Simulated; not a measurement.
# SeSr, PBE: a self-consistent calculation at fixed positions

Program: an electronic-structure code (development build), plane waves with its own PAW datasets. The cell is a known structure type with other elements put in, at an estimated volume. It was generated, and needn't be a real material.

## Input

Lengths are in Å, energies in eV and positions fractional. Keys for the starting density, mixing and convergence are left out.

```yaml
crystal:
  lattice:
    - [0.0, 2.995989, 2.995989]
    - [2.995989, 0.0, 2.995989]
    - [2.995989, 2.995989, 0.0]
  atoms:
    - { symbol: Se, position: [0.5, 0.5, 0.5] }
    - { symbol: Sr, position: [0.0, 0.0, 0.0] }
kpoints:
  mp_grid: { grid: [5, 5, 5], shift: [0.0, 0.0, 0.0] }
magnetization:
  spin_polarized: false
scf:
  occupations: { method: methfessel_paxton, width: 0.0342 }
  lower_state_search: "off"
hamiltonian:
  pseudopotentials: { kind: paw }
  xc: pbe
basis:
  ecutwfc: 420
```

## Result

- Free energy: -9017.2440 eV per cell, -4508.6220 eV per atom (its zero depends on the PAW datasets)
- Energy extrapolated to zero smearing: -9017.2440 eV per cell
- Valence electrons: 26
- k-points at the start of the run: 10
- Spin: not polarised

Electrons near each atom are the smooth valence density's integral over a sphere (radii in Å: Se 1.40, Sr 1.40). The spheres may overlap, only waves up to 11 Å⁻¹ are summed, and the values aren't ionic charges.

| Atom | Electrons |
|---|---|
| Se 1 | 15.23 |
| Sr 2 | 8.11 |

Long-wave Fourier components of the smooth valence density, as its integral over the cell times exp(-iG·r), in electrons:

| h k l | d, Å | Re | Im |
|---|---|---|---|
| 0 0 1 | 3.459 | -6.55 | 0.00 |
| 0 1 0 | 3.459 | -6.55 | 0.00 |
| 1 0 0 | 3.459 | -6.55 | 0.00 |
| 1 1 1 | 3.459 | -6.55 | 0.00 |
| 0 1 1 | 2.996 | 15.6 | 0.00 |
| 1 0 1 | 2.996 | 15.6 | 0.00 |
| 1 1 0 | 2.996 | 15.6 | 0.00 |
| 1 2 1 | 2.119 | 10.8 | 0.00 |
| 2 1 1 | 2.119 | 10.8 | 0.00 |
| 0 1 -1 | 2.119 | 10.8 | 0.00 |
| 1 0 -1 | 2.119 | 10.8 | 0.00 |
| 1 1 2 | 2.119 | 10.8 | 0.00 |
| 1 -1 0 | 2.119 | 10.8 | 0.00 |
| 1 1 -1 | 1.807 | -5.17 | 0.00 |

This state isn't known to be the ground state.
